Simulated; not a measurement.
# Pd2Mg2, a composed functional: a self-consistent calculation at fixed positions

Program: an electronic-structure code (development build), plane waves with its own PAW datasets. The cell is a known structure type with other elements put in, then strained and with its atoms displaced. It was generated, and needn't be a real material.

## Input

Lengths are in Å, energies in eV and positions fractional. Keys for the starting density, mixing and convergence are left out.

```yaml
crystal:
  lattice:
    - [4.602662, 0.002254, 0.001638]
    - [0.001454, 2.966821, -0.000301]
    - [0.001727, -0.000493, 4.852081]
  atoms:
    - { symbol: Pd, position: [0.289239, 0.984505, 0.134611] }
    - { symbol: Pd, position: [0.731981, 0.130673, 0.800972] }
    - { symbol: Mg, position: [0.236038, 0.423317, 0.62317] }
    - { symbol: Mg, position: [0.775619, 0.487877, 0.283093] }
kpoints:
  mp_grid: { grid: [4, 6, 4], shift: [0.5, 0.0, 0.5] }
magnetization:
  spin_polarized: false
scf:
  occupations: { method: fermi_dirac, width: 0.0692 }
  lower_state_search: "off"
hamiltonian:
  pseudopotentials: { kind: paw }
  xc: { exchange: { b88: 0.47, rpw86: 0.53 }, correlation: pbe }
basis:
  ecutwfc: 420
```

## Result

- Free energy: -17872.2007 eV per cell, -4468.0502 eV per atom (its zero depends on the PAW datasets)
- Energy extrapolated to zero smearing: -17872.1900 eV per cell
- Valence electrons: 56
- k-points at the start of the run: 48
- Spin: not polarised

Electrons near each atom are the smooth valence density's integral over a sphere (radii in Å: Pd 1.40, Mg 1.40). The spheres may overlap, only waves up to 11 Å⁻¹ are summed, and the values aren't ionic charges.

| Atom | Electrons |
|---|---|
| Pd 1 | 17.31 |
| Pd 2 | 17.35 |
| Mg 3 | 9.16 |
| Mg 4 | 9.15 |

Long-wave Fourier components of the smooth valence density, as its integral over the cell times exp(-iG·r), in electrons:

| h k l | d, Å | Re | Im |
|---|---|---|---|
| 0 0 1 | 4.852 | 6.98 | 0.66 |
| 1 0 0 | 4.603 | -3.23 | 0.29 |
| 1 0 1 | 3.341 | -11.9 | -0.13 |
| 1 0 -1 | 3.338 | 5.54 | -0.63 |
| 0 1 0 | 2.967 | 6.04 | -11.2 |
| 0 1 -1 | 2.531 | 4.87 | -0.70 |
| 0 1 1 | 2.531 | 23.4 | 1.96 |
| 1 1 0 | 2.495 | 0.87 | -3.26 |
| 1 -1 0 | 2.493 | -10.2 | -3.73 |
| 0 0 2 | 2.426 | -14.5 | -7.57 |
| 2 0 0 | 2.301 | -28.6 | 3.10 |
| 1 1 1 | 2.219 | -18.7 | -1.55 |
| 1 1 -1 | 2.219 | 25.4 | -10.4 |
| 1 -1 1 | 2.218 | -26.0 | -7.86 |

This state isn't known to be the ground state.
